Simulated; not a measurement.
# Tb2Cl2O4H4, PBE: a self-consistent calculation at fixed positions

Program: an electronic-structure code (development build), plane waves with its own PAW datasets. The cell is strained, with displaced atoms. It was generated, and needn't be a real material.

## Input

Lengths are in Å, energies in eV and positions fractional. Keys for the starting density, mixing and convergence are left out.

```yaml
crystal:
  lattice:
    - [6.138558, -0.040277, -0.013566]
    - [-0.024282, 3.796887, -0.011562]
    - [-2.316719, -0.004363, 6.395077]
  atoms:
    - { symbol: Tb, position: [0.29168, 0.255168, 0.115024] }
    - { symbol: Tb, position: [0.702451, 0.752257, 0.87725] }
    - { symbol: Cl, position: [0.239459, 0.742166, 0.427815] }
    - { symbol: Cl, position: [0.756306, 0.255504, 0.556947] }
    - { symbol: O, position: [0.103642, 0.756546, 0.91632] }
    - { symbol: O, position: [0.900593, 0.234825, 0.08755] }
    - { symbol: H, position: [0.119443, 0.757103, 0.766283] }
    - { symbol: H, position: [0.88885, 0.250322, 0.223415] }
    - { symbol: O, position: [0.560224, 0.742335, 0.162289] }
    - { symbol: O, position: [0.438532, 0.250443, 0.838132] }
    - { symbol: H, position: [0.690296, 0.738587, 0.301153] }
    - { symbol: H, position: [0.316828, 0.261468, 0.69824] }
kpoints:
  mp_grid: { grid: [3, 5, 3], shift: [0.0, 0.5, 0.5] }
magnetization:
  spin_polarized: false
scf:
  occupations: { method: fermi_dirac }
  lower_state_search: "off"
hamiltonian:
  pseudopotentials: { kind: paw }
  xc: pbe
basis:
  ecutwfc: 420
```

## Result

- Free energy: -24382.2498 eV per cell, -2031.8542 eV per atom (its zero depends on the PAW datasets)
- Energy extrapolated to zero smearing: -24381.4415 eV per cell
- Valence electrons: 80
- k-points at the start of the run: 23
- Spin: not polarised

Electrons near each atom are the smooth valence density's integral over a sphere (radii in Å: Tb 1.40, Cl 1.28, O 0.95, H 0.66). The spheres may overlap, only waves up to 11 Å⁻¹ are summed, and the values aren't ionic charges.

| Atom | Electrons |
|---|---|
| Tb 1 | 16.75 |
| Tb 2 | 16.72 |
| Cl 3 | 6.22 |
| Cl 4 | 6.22 |
| O 5 | 5.78 |
| O 6 | 5.87 |
| H 7 | 0.84 |
| H 8 | 1.09 |
| O 9 | 5.81 |
| O 10 | 5.83 |
| H 11 | 0.95 |
| H 12 | 1.00 |

Long-wave Fourier components of the smooth valence density, as its integral over the cell times exp(-iG·r), in electrons:

| h k l | d, Å | Re | Im |
|---|---|---|---|
| 0 0 1 | 6.390 | 28.5 | -0.09 |
| 1 0 0 | 5.766 | -9.08 | -0.32 |
| 1 0 -1 | 5.273 | 11.3 | -0.19 |
| 0 1 0 | 3.797 | -0.26 | -0.01 |
| 1 0 1 | 3.697 | -16.3 | -1.49 |
| 1 0 -2 | 3.318 | 17.1 | -0.17 |
| 0 1 -1 | 3.273 | 10.9 | -0.72 |
| 0 1 1 | 3.255 | -9.73 | 0.25 |
| 0 0 2 | 3.195 | 5.57 | 0.42 |
| 1 -1 0 | 3.192 | 14.6 | 1.06 |
| 1 1 0 | 3.150 | -12.9 | 0.23 |
| 1 -1 -1 | 3.093 | 12.8 | 0.46 |
| 1 1 -1 | 3.070 | -12.1 | 1.10 |
| 2 0 -1 | 3.049 | -9.53 | -0.27 |

This state isn't known to be the ground state.
